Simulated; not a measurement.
# LiPtGa2, HSE06: a self-consistent calculation at fixed positions

Program: an electronic-structure code (development build), plane waves with its own PAW datasets. The cell is strained, with displaced atoms. It was generated, and needn't be a real material.

## Input

Lengths are in Å, energies in eV and positions fractional. Keys for the starting density, mixing and convergence are left out.

```yaml
crystal:
  lattice:
    - [0.041249, 3.03496, 3.002259]
    - [2.994196, 0.047203, 2.996304]
    - [2.985984, 3.020793, 0.055416]
  atoms:
    - { symbol: Li, position: [0.051698, 0.953148, 0.981676] }
    - { symbol: Pt, position: [0.521394, 0.538578, 0.467228] }
    - { symbol: Ga, position: [0.28176, 0.255423, 0.250089] }
    - { symbol: Ga, position: [0.770805, 0.738801, 0.732251] }
kpoints:
  mp_grid: { grid: [3, 3, 3], shift: [0, 0, 0] }
magnetization:
  spin_polarized: false
scf:
  occupations: { method: fermi_dirac }
hamiltonian:
  pseudopotentials: { kind: paw }
  xc: hse06
basis:
  ecutwfc: 420
```

## Result

The hybrid ran on the mesh above. Its free energy and density were then corrected to a 5×5×5 mesh, by adding the change that a PBE run showed between the two meshes.

- Free energy: -20299.3728 eV per cell, -5074.8432 eV per atom (its zero depends on the PAW datasets)
- Valence electrons: 47
- k-points at the start of the run: 14
- Spin: not polarised

Electrons near each atom are the smooth valence density's integral over a sphere (radii in Å: Li 1.40, Pt 1.40, Ga 1.40). The spheres may overlap, only waves up to 11 Å⁻¹ are summed, and the values aren't ionic charges.

| Atom | Electrons |
|---|---|
| Li 1 | 3.31 |
| Pt 2 | 17.42 |
| Ga 3 | 12.37 |
| Ga 4 | 12.37 |

Long-wave Fourier components of the smooth valence density, as its integral over the cell times exp(-iG·r), in electrons:

| h k l | d, Å | Re | Im |
|---|---|---|---|
| 1 1 1 | 3.498 | -7.37 | 2.04 |
| 1 0 0 | 3.434 | -10.9 | 1.08 |
| 0 1 0 | 3.426 | -10.9 | 3.55 |
| 0 0 1 | 3.413 | -11.0 | -2.33 |
| 1 0 1 | 3.004 | -5.29 | 2.37 |
| 1 1 0 | 2.971 | -5.92 | -1.39 |
| 0 1 1 | 2.969 | -5.43 | -0.96 |
| 2 1 1 | 2.134 | 22.0 | -6.11 |
| 1 1 2 | 2.123 | 22.6 | 0.02 |
| 1 2 1 | 2.118 | 21.9 | -3.25 |
| 1 -1 0 | 2.100 | 22.2 | -2.76 |
| 0 1 -1 | 2.091 | 21.9 | -3.20 |
| 1 0 -1 | 2.083 | 21.7 | -6.02 |
| 2 1 2 | 1.826 | -6.78 | 0.92 |

This state isn't known to be the ground state.
